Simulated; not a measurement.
# SrFeF3, HSE06: a self-consistent calculation at fixed positions

Program: an electronic-structure code (development build), plane waves with its own PAW datasets. The cell is a known structure type with other elements put in, at an estimated volume. It was generated, and needn't be a real material.

## Input

Lengths are in Å, energies in eV and positions fractional. Keys for the starting density, mixing and convergence are left out.

```yaml
crystal:
  lattice:
    - [4.17549681, 0.0, 0.0]
    - [0.0, 4.17549681, 0.0]
    - [0.0, 0.0, 4.17549681]
  atoms:
    - { symbol: Sr, position: [0.0, 0.0, 0.0] }
    - { symbol: Fe, position: [0.5, 0.5, 0.5], spin: 4.0 }
    - { symbol: F, position: [0.5, 0.5, 0.0] }
    - { symbol: F, position: [0.0, 0.5, 0.5] }
    - { symbol: F, position: [0.5, 0.0, 0.5] }
kpoints:
  mp_grid: { grid: [3, 3, 3], shift: [0, 0, 0] }
magnetization:
  spin_polarized: true
scf:
  occupations: { method: fermi_dirac }
hamiltonian:
  pseudopotentials: { kind: paw }
  xc: hse06
basis:
  ecutwfc: 420
```

## Result

The hybrid ran on the mesh above. Its free energy and density were then corrected to a 4×4×4 mesh, by adding the change that a PBE run showed between the two meshes.

- Free energy: -10454.0442 eV per cell, -2090.8088 eV per atom (its zero depends on the PAW datasets)
- Valence electrons: 47
- Spin: collinear
- Total spin moment of the cell: about 3.1 μB

Electrons near each atom are the smooth valence density's integral over a sphere (radii in Å: Sr 1.40, Fe 1.40, F 0.96). The spheres may overlap, only waves up to 11 Å⁻¹ are summed, and the values aren't ionic charges. The spin moments are the program's own, from other spheres that don't overlap.

| Atom | Electrons | Spin moment, μB |
|---|---|---|
| Sr 1 | 7.84 | -0.01 |
| Fe 2 | 15.73 | 2.80 |
| F 3 | 6.75 | 0.04 |
| F 4 | 6.75 | 0.04 |
| F 5 | 6.75 | 0.04 |

Long-wave Fourier components of the smooth valence density, as its integral over the cell times exp(-iG·r), in electrons:

| h k l | d, Å | Re | Im |
|---|---|---|---|
| 0 0 1 | 4.176 | -13.4 | 0.00 |
| 0 1 0 | 4.176 | -13.4 | 0.00 |
| 1 0 0 | 4.176 | -13.4 | 0.00 |
| 0 1 1 | 2.953 | 10.5 | 0.00 |
| 0 1 -1 | 2.953 | 10.5 | 0.00 |
| 1 0 1 | 2.953 | 10.5 | 0.00 |
| 1 0 -1 | 2.953 | 10.5 | 0.00 |
| 1 1 0 | 2.953 | 10.5 | 0.00 |
| 1 -1 0 | 2.953 | 10.5 | 0.00 |
| 1 1 1 | 2.411 | 7.74 | 0.00 |
| 1 1 -1 | 2.411 | 7.69 | 0.00 |
| 1 -1 1 | 2.411 | 7.72 | 0.00 |
| 1 -1 -1 | 2.411 | 7.72 | 0.00 |
| 0 0 2 | 2.088 | 24.0 | 0.00 |

This state isn't known to be the ground state. A hybrid can settle in a wrong state on a partly filled d or f shell, so these values are doubtful.
